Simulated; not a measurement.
# Fe6N2, PBE: a self-consistent calculation at fixed positions

Program: an electronic-structure code (development build), plane waves with its own PAW datasets. The cell is strained, with displaced atoms. It was generated, and needn't be a real material.

## Input

Lengths are in Å, energies in eV and positions fractional. Keys for the starting density, mixing and convergence are left out.

```yaml
crystal:
  lattice:
    - [4.70223, 0.125629, 0.046159]
    - [-2.242317, 3.979769, 0.014385]
    - [0.043133, 0.040425, 4.256836]
  atoms:
    - { symbol: Fe, position: [0.997021, 0.296747, 0.211454] }
    - { symbol: Fe, position: [0.672688, 0.648223, 0.252642] }
    - { symbol: Fe, position: [0.356983, 0.997479, 0.273808] }
    - { symbol: Fe, position: [0.633259, 0.010888, 0.737227] }
    - { symbol: Fe, position: [0.349693, 0.358294, 0.752263] }
    - { symbol: Fe, position: [0.966003, 0.614356, 0.73526] }
    - { symbol: "N", position: [0.038269, 0.044759, 0.003086] }
    - { symbol: "N", position: [0.356685, 0.65131, 0.496905] }
kpoints:
  mp_grid: { grid: [4, 5, 4], shift: [0.0, 0.5, 0.5] }
magnetization:
  spin_polarized: false
scf:
  occupations: { method: fermi_dirac }
  lower_state_search: "off"
hamiltonian:
  pseudopotentials: { kind: paw }
  xc: pbe
basis:
  ecutwfc: 420
```

## Result

- Free energy: -27648.0062 eV per cell, -3456.0008 eV per atom (its zero depends on the PAW datasets)
- Energy extrapolated to zero smearing: -27647.7360 eV per cell
- Valence electrons: 106
- k-points at the start of the run: 40
- Spin: not polarised

Electrons near each atom are the smooth valence density's integral over a sphere (radii in Å: Fe 1.40, N 1.02). The spheres may overlap, only waves up to 11 Å⁻¹ are summed, and the values aren't ionic charges.

| Atom | Electrons |
|---|---|
| Fe 1 | 17.11 |
| Fe 2 | 16.33 |
| Fe 3 | 16.35 |
| Fe 4 | 16.21 |
| Fe 5 | 17.00 |
| Fe 6 | 15.98 |
| N 7 | 5.45 |
| N 8 | 5.36 |

Long-wave Fourier components of the smooth valence density, as its integral over the cell times exp(-iG·r), in electrons:

| h k l | d, Å | Re | Im |
|---|---|---|---|
| 0 0 1 | 4.256 | -1.13 | 0.29 |
| 1 0 0 | 4.157 | -3.55 | -0.49 |
| 0 1 0 | 4.038 | -2.09 | -2.25 |
| 1 -1 0 | 3.969 | -0.75 | 3.51 |
| 1 0 1 | 3.014 | 8.47 | -0.02 |
| 0 1 1 | 2.956 | 3.30 | -12.8 |
| 1 0 -1 | 2.936 | 8.69 | 3.83 |
| 1 -1 1 | 2.913 | 6.27 | -3.02 |
| 0 1 -1 | 2.903 | 1.37 | -1.37 |
| 1 -1 -1 | 2.892 | 4.74 | 5.47 |
| 1 1 0 | 2.391 | -25.0 | -5.66 |
| 2 -1 0 | 2.348 | -12.8 | -0.38 |
| 1 -2 0 | 2.284 | -30.2 | 3.28 |
| 0 0 2 | 2.128 | -46.9 | -4.09 |

This state isn't known to be the ground state.
